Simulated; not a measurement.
# S4Rb2Fe2, a composed functional: a self-consistent calculation at fixed positions

Program: an electronic-structure code (development build), plane waves with its own PAW datasets. The cell is a known structure type with other elements put in, then strained and with its atoms displaced. It was generated, and needn't be a real material.

## Input

Lengths are in Å, energies in eV and positions fractional. Keys for the starting density, mixing and convergence are left out.

```yaml
crystal:
  lattice:
    - [0.092436, -0.209032, 5.389744]
    - [6.931212, -0.0765, 0.121599]
    - [3.355442, 6.147624, -2.86393]
  atoms:
    - { symbol: S, position: [0.021919, 0.224303, 0.012987] }
    - { symbol: S, position: [0.978957, 0.750487, 0.995582] }
    - { symbol: Rb, position: [0.344121, 0.676994, 0.660715] }
    - { symbol: Rb, position: [0.672516, 0.328345, 0.363927] }
    - { symbol: Fe, position: [0.25165, 0.0277, 0.998483] }
    - { symbol: Fe, position: [0.774052, 0.000925, 0.994533] }
    - { symbol: S, position: [0.636957, 0.833414, 0.323133] }
    - { symbol: S, position: [0.373273, 0.148242, 0.714629] }
kpoints:
  mp_grid: { grid: [4, 3, 3], shift: [0.5, 0.5, 0.0] }
magnetization:
  spin_polarized: false
scf:
  occupations: { method: gaussian, width: 0.1604 }
  lower_state_search: "off"
hamiltonian:
  pseudopotentials: { kind: paw }
  xc: { exchange: r2scan, correlation: pbe }
basis:
  ecutwfc: 500
```

## Result

- Free energy: -19153.5401 eV per cell, -2394.1925 eV per atom (its zero depends on the PAW datasets)
- Energy extrapolated to zero smearing: -19153.4983 eV per cell
- Valence electrons: 74
- k-points at the start of the run: 18
- Spin: not polarised

Electrons near each atom are the smooth valence density's integral over a sphere (radii in Å: S 1.32, Rb 1.40, Fe 1.40). The spheres may overlap, only waves up to 11 Å⁻¹ are summed, and the values aren't ionic charges.

| Atom | Electrons |
|---|---|
| S 1 | 5.87 |
| S 2 | 5.45 |
| Rb 3 | 7.46 |
| Rb 4 | 7.45 |
| Fe 5 | 16.31 |
| Fe 6 | 16.33 |
| S 7 | 5.28 |
| S 8 | 5.44 |

Long-wave Fourier components of the smooth valence density, as its integral over the cell times exp(-iG·r), in electrons:

| h k l | d, Å | Re | Im |
|---|---|---|---|
| 0 1 0 | 6.067 | 28.7 | -1.97 |
| 0 0 1 | 6.067 | 27.1 | 1.41 |
| 0 1 1 | 5.966 | 28.9 | -1.68 |
| 1 0 -1 | 5.059 | 2.11 | -0.57 |
| 1 0 0 | 4.782 | -1.81 | 0.39 |
| 1 1 0 | 4.317 | 2.75 | -0.89 |
| 1 -1 -1 | 4.180 | 9.20 | 0.02 |
| 1 1 -1 | 3.646 | -3.31 | 0.42 |
| 0 1 -1 | 3.523 | 28.7 | -3.27 |
| 1 -1 -2 | 3.521 | 1.46 | -0.58 |
| 0 2 1 | 3.464 | 33.4 | -5.86 |
| 0 1 2 | 3.463 | 27.5 | -1.66 |
| 1 1 1 | 3.402 | -5.33 | 0.72 |
| 1 -1 0 | 3.368 | 1.64 | -0.03 |

This state isn't known to be the ground state.
